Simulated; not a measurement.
# As3Ge6, PBE: a self-consistent calculation at fixed positions

Program: an electronic-structure code (development build), plane waves with its own PAW datasets. The cell is a known structure type with other elements put in, at an estimated volume. It was generated, and needn't be a real material.

## Input

Lengths are in Å, energies in eV and positions fractional. Keys for the starting density, mixing and convergence are left out.

```yaml
crystal:
  lattice:
    - [3.271483, 5.666372, 0.0]
    - [-3.271483, 5.666372, 0.0]
    - [0.0, 0.0, 3.776807]
  atoms:
    - { symbol: As, position: [0.3333, 0.3334, 0.0] }
    - { symbol: As, position: [0.6667, 0.6666, 0.0] }
    - { symbol: Ge, position: [0.2575, 0.7425, 0.0] }
    - { symbol: Ge, position: [0.7425, 0.0, 0.0] }
    - { symbol: Ge, position: [0.0, 0.2575, 0.0] }
    - { symbol: Ge, position: [0.5957, 0.4043, 0.5] }
    - { symbol: Ge, position: [0.4043, 0.0, 0.5] }
    - { symbol: Ge, position: [0.0, 0.5957, 0.5] }
    - { symbol: As, position: [0.0, 0.0, 0.5] }
kpoints:
  mp_grid: { grid: [3, 3, 5], shift: [0.0, 0.0, 0.0] }
magnetization:
  spin_polarized: false
scf:
  occupations: { method: fermi_dirac, width: 0.1117 }
  lower_state_search: "off"
hamiltonian:
  pseudopotentials: { kind: paw }
  xc: pbe
basis:
  ecutwfc: 420
```

## Result

- Free energy: -40331.3104 eV per cell, -4481.2567 eV per atom (its zero depends on the PAW datasets)
- Energy extrapolated to zero smearing: -40331.2271 eV per cell
- Valence electrons: 129
- k-points at the start of the run: 12
- Spin: not polarised

Electrons near each atom are the smooth valence density's integral over a sphere (radii in Å: As 1.40, Ge 1.40). The spheres may overlap, only waves up to 11 Å⁻¹ are summed, and the values aren't ionic charges.

| Atom | Electrons |
|---|---|
| As 1 | 14.37 |
| As 2 | 14.37 |
| Ge 3 | 13.17 |
| Ge 4 | 13.17 |
| Ge 5 | 13.17 |
| Ge 6 | 12.87 |
| Ge 7 | 12.87 |
| Ge 8 | 12.87 |
| As 9 | 14.59 |

Long-wave Fourier components of the smooth valence density, as its integral over the cell times exp(-iG·r), in electrons:

| h k l | d, Å | Re | Im |
|---|---|---|---|
| 0 1 0 | 5.666 | 3.16 | 0.00 |
| 1 0 0 | 5.666 | 3.18 | 0.00 |
| 1 1 0 | 5.666 | 3.18 | 0.00 |
| 0 0 1 | 3.777 | 11.4 | 0.00 |
| 1 -1 0 | 3.272 | 7.70 | 0.33 |
| 1 2 0 | 3.272 | 7.70 | 0.33 |
| 2 1 0 | 3.272 | 7.70 | -0.33 |
| 0 1 1 | 3.143 | -5.28 | 0.00 |
| 0 1 -1 | 3.143 | -5.28 | 0.00 |
| 1 0 1 | 3.143 | -5.27 | 0.00 |
| 1 0 -1 | 3.143 | -5.27 | 0.00 |
| 1 1 1 | 3.143 | -5.27 | 0.00 |
| 1 1 -1 | 3.143 | -5.27 | 0.00 |
| 0 2 0 | 2.833 | 6.78 | 0.00 |

This state isn't known to be the ground state.
